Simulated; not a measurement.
# Ca3In2Cl2O5, a composed functional: a self-consistent calculation at fixed positions

Program: an electronic-structure code (development build), plane waves with its own PAW datasets. The cell is a known structure type with other elements put in, at an estimated volume, with no exact symmetry. It was generated, and needn't be a real material.

## Input

Lengths are in Å, energies in eV and positions fractional. Keys for the starting density, mixing and convergence are left out.

```yaml
crystal:
  lattice:
    - [0.00169399, 3.97543377, 0.00145624]
    - [3.97861373, 0.00169399, 0.00078161]
    - [1.98785558, 1.98427838, -11.7138269]
  atoms:
    - { symbol: Ca, position: [0.480254, 0.519867, 0.008633] }
    - { symbol: Ca, position: [0.345703, 0.375581, 0.331458] }
    - { symbol: Ca, position: [0.690815, 0.650614, 0.651534] }
    - { symbol: In, position: [0.056341, 0.063081, 0.840006] }
    - { symbol: In, position: [0.908712, 0.938271, 0.150592] }
    - { symbol: Cl, position: [0.162555, 0.243008, 0.609632] }
    - { symbol: Cl, position: [0.810634, 0.819691, 0.396165] }
    - { symbol: O, position: [0.565541, 0.076926, 0.826388] }
    - { symbol: O, position: [0.039745, 0.566702, 0.79672] }
    - { symbol: O, position: [0.376753, 0.891956, 0.181682] }
    - { symbol: O, position: [0.946118, 0.379123, 0.196923] }
    - { symbol: O, position: [0.044674, 0.040977, 0.990656] }
kpoints:
  mp_grid: { grid: [5, 5, 2], shift: [0.5, 0.5, 0.5] }
magnetization:
  spin_polarized: false
scf:
  occupations: { method: fermi_dirac }
  lower_state_search: "off"
hamiltonian:
  pseudopotentials: { kind: paw }
  xc: { exchange: r2scan, correlation: pbesol }
basis:
  ecutwfc: 500
```

## Result

- Free energy: -21752.0748 eV per cell, -1812.6729 eV per atom (its zero depends on the PAW datasets)
- Energy extrapolated to zero smearing: -21752.0748 eV per cell
- Valence electrons: 100
- k-points at the start of the run: 25
- Spin: not polarised

Electrons near each atom are the smooth valence density's integral over a sphere (radii in Å: Ca 1.40, In 1.40, Cl 1.28, O 0.95). The spheres may overlap, only waves up to 11 Å⁻¹ are summed, and the values aren't ionic charges.

| Atom | Electrons |
|---|---|
| Ca 1 | 8.26 |
| Ca 2 | 8.36 |
| Ca 3 | 8.42 |
| In 4 | 12.59 |
| In 5 | 12.37 |
| Cl 6 | 6.36 |
| Cl 7 | 6.33 |
| O 8 | 5.79 |
| O 9 | 5.78 |
| O 10 | 5.80 |
| O 11 | 5.78 |
| O 12 | 5.96 |

Long-wave Fourier components of the smooth valence density, as its integral over the cell times exp(-iG·r), in electrons:

| h k l | d, Å | Re | Im |
|---|---|---|---|
| 0 0 1 | 11.715 | 17.6 | -0.09 |
| 0 0 2 | 5.857 | -15.1 | -1.47 |
| 0 1 0 | 3.923 | 8.77 | -0.87 |
| 0 1 1 | 3.922 | 14.5 | -1.10 |
| 1 0 0 | 3.920 | 14.0 | -0.55 |
| 1 0 1 | 3.919 | 6.27 | 0.07 |
| 0 0 3 | 3.905 | -7.63 | 0.44 |
| 0 1 -1 | 3.546 | 9.22 | -1.45 |
| 0 1 2 | 3.545 | 6.48 | 3.54 |
| 1 0 -1 | 3.544 | 6.93 | -5.28 |
| 1 0 2 | 3.542 | 0.67 | -1.60 |
| 0 1 -2 | 3.034 | -8.71 | -1.40 |
| 1 0 -2 | 3.033 | -12.3 | 0.65 |
| 0 1 3 | 3.032 | -14.2 | -0.38 |

This state isn't known to be the ground state.
